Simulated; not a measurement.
# Cu2Er2, r2SCAN: a self-consistent calculation at fixed positions

Program: an electronic-structure code (development build), plane waves with its own PAW datasets. The cell is a known structure type with other elements put in, at an estimated volume. It was generated, and needn't be a real material.

## Input

Lengths are in Å, energies in eV and positions fractional. Keys for the starting density, mixing and convergence are left out.

```yaml
crystal:
  lattice:
    - [3.70211058, 0.0, 0.0]
    - [1.85105529, -5.07958283, 0.0]
    - [0.0, 0.0, -4.17225101]
  atoms:
    - { symbol: Cu, position: [0.4295, 0.141, 0.75] }
    - { symbol: Cu, position: [0.5705, 0.859, 0.25] }
    - { symbol: Er, position: [0.1402, 0.7196, 0.75] }
    - { symbol: Er, position: [0.8598, 0.2804, 0.25] }
kpoints:
  mp_grid: { grid: [5, 4, 4], shift: [0.5, 0.5, 0.5] }
magnetization:
  spin_polarized: false
scf:
  occupations: { method: fermi_dirac }
  lower_state_search: standard
hamiltonian:
  pseudopotentials: { kind: paw }
  xc: r2scan
basis:
  ecutwfc: 500
```

## Result

- Free energy: -37456.5686 eV per cell, -9364.1422 eV per atom (its zero depends on the PAW datasets)
- Energy extrapolated to zero smearing: -37456.1952 eV per cell
- Valence electrons: 82
- k-points at the start of the run: 40 (the crystal's symmetry wasn't imposed)
- Spin: not polarised

Electrons near each atom are the smooth valence density's integral over a sphere (radii in Å: Cu 1.40, Er 1.40). The spheres may overlap, only waves up to 11 Å⁻¹ are summed, and the values aren't ionic charges.

| Atom | Electrons |
|---|---|
| Cu 1 | 18.72 |
| Cu 2 | 18.72 |
| Er 3 | 20.04 |
| Er 4 | 20.04 |

Long-wave Fourier components of the smooth valence density, as the integral over the cell of the density times exp(-iG·r), in electrons:

| h k l | d, Å | Re | Im |
|---|---|---|---|
| 0 1 0 | 5.080 | 14.7 | 0.00 |
| 1 0 0 | 3.478 | -7.86 | 0.00 |
| 1 1 0 | 3.478 | -7.86 | 0.00 |
| 0 1 1 | 3.224 | -6.47 | 0.00 |
| 0 1 -1 | 3.224 | 6.46 | 0.00 |
| 1 0 1 | 2.672 | 32.5 | 0.00 |
| 1 0 -1 | 2.672 | -32.5 | 0.00 |
| 1 1 1 | 2.672 | -32.5 | 0.00 |
| 1 1 -1 | 2.672 | 32.5 | 0.00 |
| 0 2 0 | 2.540 | -29.4 | 0.00 |
| 1 2 0 | 2.499 | -28.7 | 0.00 |
| 1 -1 0 | 2.499 | -28.7 | 0.00 |
| 0 2 1 | 2.169 | 31.9 | 0.00 |
| 0 2 -1 | 2.169 | -31.9 | 0.00 |

This state isn't known to be the ground state. Spin polarisation was switched off, and a magnetic state may lie much lower.
